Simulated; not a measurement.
# LaCuGa3, PBE: a self-consistent calculation at fixed positions

Program: an electronic-structure code (development build), plane waves with its own PAW datasets. The cell is strained, with displaced atoms. It was generated, and needn't be a real material.

## Input

Lengths are in Å, energies in eV and positions fractional. Keys for the starting density, mixing and convergence are left out.

```yaml
crystal:
  lattice:
    - [-0.018381, 4.201954, 0.128821]
    - [4.318874, -0.018381, 0.084494]
    - [2.047203, 1.934685, -5.271057]
  atoms:
    - { symbol: La, position: [0.135409, 0.146873, 0.718579] }
    - { symbol: Cu, position: [0.52809, 0.57293, 0.952702] }
    - { symbol: Ga, position: [0.871906, 0.403071, 0.251129] }
    - { symbol: Ga, position: [0.312146, 0.868927, 0.275024] }
    - { symbol: Ga, position: [0.781564, 0.761321, 0.497942] }
kpoints:
  mp_grid: { grid: [5, 5, 4], shift: [0.0, 0.5, 0.0] }
magnetization:
  spin_polarized: false
scf:
  occupations: { method: fermi_dirac }
  lower_state_search: "off"
hamiltonian:
  pseudopotentials: { kind: paw }
  xc: pbe
basis:
  ecutwfc: 420
```

## Result

- Free energy: -24225.8218 eV per cell, -4845.1644 eV per atom (its zero depends on the PAW datasets)
- Energy extrapolated to zero smearing: -24225.7855 eV per cell
- Valence electrons: 69
- k-points at the start of the run: 51
- Spin: not polarised

Electrons near each atom are the smooth valence density's integral over a sphere (radii in Å: La 1.40, Cu 1.40, Ga 1.40). The spheres may overlap, only waves up to 11 Å⁻¹ are summed, and the values aren't ionic charges.

| Atom | Electrons |
|---|---|
| La 1 | 8.22 |
| Cu 2 | 18.55 |
| Ga 3 | 12.15 |
| Ga 4 | 12.27 |
| Ga 5 | 12.52 |

Long-wave Fourier components of the smooth valence density, as its integral over the cell times exp(-iG·r), in electrons:

| h k l | d, Å | Re | Im |
|---|---|---|---|
| 0 0 1 | 5.367 | 1.82 | -10.1 |
| 0 1 0 | 4.060 | -11.7 | 14.6 |
| 1 0 0 | 3.990 | -6.75 | 6.47 |
| 0 1 1 | 3.951 | -12.2 | -2.97 |
| 1 0 1 | 3.831 | -15.8 | -9.30 |
| 1 -1 0 | 3.024 | 9.53 | -1.81 |
| 1 1 1 | 2.993 | 8.69 | -8.15 |
| 0 1 -1 | 2.809 | -16.4 | -2.85 |
| 1 0 -1 | 2.807 | -15.3 | 0.14 |
| 0 1 2 | 2.703 | -16.5 | 8.92 |
| 1 1 0 | 2.696 | 4.45 | -25.3 |
| 0 0 2 | 2.684 | 0.45 | 9.46 |
| 1 -1 -1 | 2.653 | 10.8 | -17.7 |
| 1 0 2 | 2.645 | -14.2 | 4.56 |

This state isn't known to be the ground state.
